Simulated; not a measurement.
# F6PtAg2, BLYP: a self-consistent calculation at fixed positions

Program: an electronic-structure code (development build), plane waves with its own PAW datasets. The cell is a known structure type with other elements put in, then strained and with its atoms displaced. It was generated, and needn't be a real material.

## Input

Lengths are in Å, energies in eV and positions fractional. Keys for the starting density, mixing and convergence are left out.

```yaml
crystal:
  lattice:
    - [5.282432, -0.000484, 5.1e-05]
    - [-2.641635, 4.566609, 0.003069]
    - [4.1e-05, 0.002878, 4.260158]
  atoms:
    - { symbol: F, position: [0.155967, 0.882419, 0.27602] }
    - { symbol: F, position: [0.148084, 0.309792, 0.286415] }
    - { symbol: F, position: [0.679447, 0.811346, 0.271385] }
    - { symbol: F, position: [0.859323, 0.163028, 0.77032] }
    - { symbol: F, position: [0.317084, 0.16103, 0.735695] }
    - { symbol: F, position: [0.800014, 0.641831, 0.800067] }
    - { symbol: Pt, position: [0.031261, 0.02847, 0.998613] }
    - { symbol: Ag, position: [0.298173, 0.610582, 0.730648] }
    - { symbol: Ag, position: [0.694377, 0.352457, 0.241302] }
kpoints:
  mp_grid: { grid: [4, 4, 4], shift: [0.0, 0.0, 0.5] }
magnetization:
  spin_polarized: false
scf:
  occupations: { method: fermi_dirac, width: 0.0499 }
  lower_state_search: "off"
hamiltonian:
  pseudopotentials: { kind: paw }
  xc: blyp
basis:
  ecutwfc: 420
```

## Result

- Free energy: -32613.8554 eV per cell, -3623.7617 eV per atom (its zero depends on the PAW datasets)
- Energy extrapolated to zero smearing: -32613.8554 eV per cell
- Valence electrons: 98
- k-points at the start of the run: 32
- Spin: not polarised

Electrons near each atom are the smooth valence density's integral over a sphere (radii in Å: F 0.96, Pt 1.40, Ag 1.40). The spheres may overlap, only waves up to 11 Å⁻¹ are summed, and the values aren't ionic charges.

| Atom | Electrons |
|---|---|
| F 1 | 6.95 |
| F 2 | 6.86 |
| F 3 | 6.72 |
| F 4 | 6.96 |
| F 5 | 6.92 |
| F 6 | 6.73 |
| Pt 7 | 19.56 |
| Ag 8 | 17.82 |
| Ag 9 | 17.83 |

Long-wave Fourier components of the smooth valence density, as its integral over the cell times exp(-iG·r), in electrons:

| h k l | d, Å | Re | Im |
|---|---|---|---|
| 1 -1 0 | 4.573 | 10.9 | 0.29 |
| 1 0 0 | 4.572 | 11.5 | -2.35 |
| 0 1 0 | 4.566 | -0.35 | -6.51 |
| 0 0 1 | 4.260 | 11.3 | -0.12 |
| 1 -1 -1 | 3.118 | 26.3 | -3.96 |
| 1 0 1 | 3.118 | 27.6 | 3.40 |
| 0 1 1 | 3.117 | 0.54 | -6.24 |
| 1 -1 1 | 3.116 | -5.22 | -2.67 |
| 1 0 -1 | 3.116 | -5.18 | 4.06 |
| 0 1 -1 | 3.113 | 19.6 | 1.16 |
| 2 -1 0 | 2.641 | 22.5 | -1.63 |
| 1 -2 0 | 2.638 | 21.8 | -5.43 |
| 1 1 0 | 2.637 | 19.6 | -6.58 |
| 2 -2 0 | 2.287 | -17.2 | 0.53 |

This state isn't known to be the ground state.
